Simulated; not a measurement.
# F3BiMn, a composed functional: a self-consistent calculation at fixed positions

Program: an electronic-structure code (development build), plane waves with its own PAW datasets. The cell is a known structure type with other elements put in, then strained and with its atoms displaced. It was generated, and needn't be a real material.

## Input

Lengths are in Å, energies in eV and positions fractional. Keys for the starting density, mixing and convergence are left out.

```yaml
crystal:
  lattice:
    - [4.055134, 0.012986, -0.009028]
    - [0.012986, 4.081372, -0.001474]
    - [-0.009028, -0.001474, 4.08983]
  atoms:
    - { symbol: F, position: [0.553468, 0.001664, 0.992512] }
    - { symbol: F, position: [0.00931, 0.53203, 0.015932] }
    - { symbol: F, position: [0.988951, 0.942892, 0.476403] }
    - { symbol: Bi, position: [0.51605, 0.491507, 0.53189] }
    - { symbol: Mn, position: [0.962713, 0.000183, 0.948165], spin: 4.5 }
kpoints:
  mp_grid: { grid: [3, 3, 3], shift: [0, 0, 0] }
magnetization:
  spin_polarized: true
scf:
  occupations: { method: cold, width: 0.0383 }
hamiltonian:
  pseudopotentials: { kind: paw }
  xc: { exchange: pbesol, correlation: pbesol, exx: { coeff: 0.088 } }
basis:
  ecutwfc: 420
```

## Result

The hybrid ran on the mesh above. Its free energy and density were then corrected to a 5×5×5 mesh, by adding the change that a PBEsol run showed between the two meshes.

- Free energy: -18530.3786 eV per cell, -3706.0757 eV per atom (its zero depends on the PAW datasets)
- Valence electrons: 51
- k-points at the start of the run: 14
- Spin: collinear
- Total spin moment of the cell: about 4.9 μB

Electrons near each atom are the smooth valence density's integral over a sphere (radii in Å: F 0.96, Bi 1.40, Mn 1.40). The spheres may overlap, only waves up to 11 Å⁻¹ are summed, and the values aren't ionic charges. The spin moments are the program's own, from other spheres that don't overlap.

| Atom | Electrons | Spin moment, μB |
|---|---|---|
| F 1 | 6.84 | 0.13 |
| F 2 | 6.73 | 0.10 |
| F 3 | 6.73 | 0.10 |
| Bi 4 | 12.59 | 0.04 |
| Mn 5 | 15.36 | 3.47 |

Long-wave Fourier components of the smooth valence density, as its integral over the cell times exp(-iG·r), in electrons:

| h k l | d, Å | Re | Im |
|---|---|---|---|
| 0 0 1 | 4.090 | 7.46 | 4.61 |
| 0 1 0 | 4.081 | 7.61 | 2.76 |
| 1 0 0 | 4.055 | 7.97 | 5.87 |
| 0 1 -1 | 2.890 | 11.6 | -2.23 |
| 0 1 1 | 2.888 | 12.5 | 1.33 |
| 1 0 -1 | 2.886 | 12.6 | 2.47 |
| 1 1 0 | 2.886 | 12.0 | 7.40 |
| 1 0 1 | 2.873 | 10.6 | 2.69 |
| 1 -1 0 | 2.868 | 11.9 | 0.65 |
| 1 1 -1 | 2.362 | -10.4 | -0.45 |
| 1 1 1 | 2.354 | -10.8 | 6.60 |
| 1 -1 -1 | 2.351 | -10.1 | 1.49 |
| 1 -1 1 | 2.345 | -11.7 | 8.40 |
| 0 0 2 | 2.045 | 22.4 | 3.69 |

This state isn't known to be the ground state.
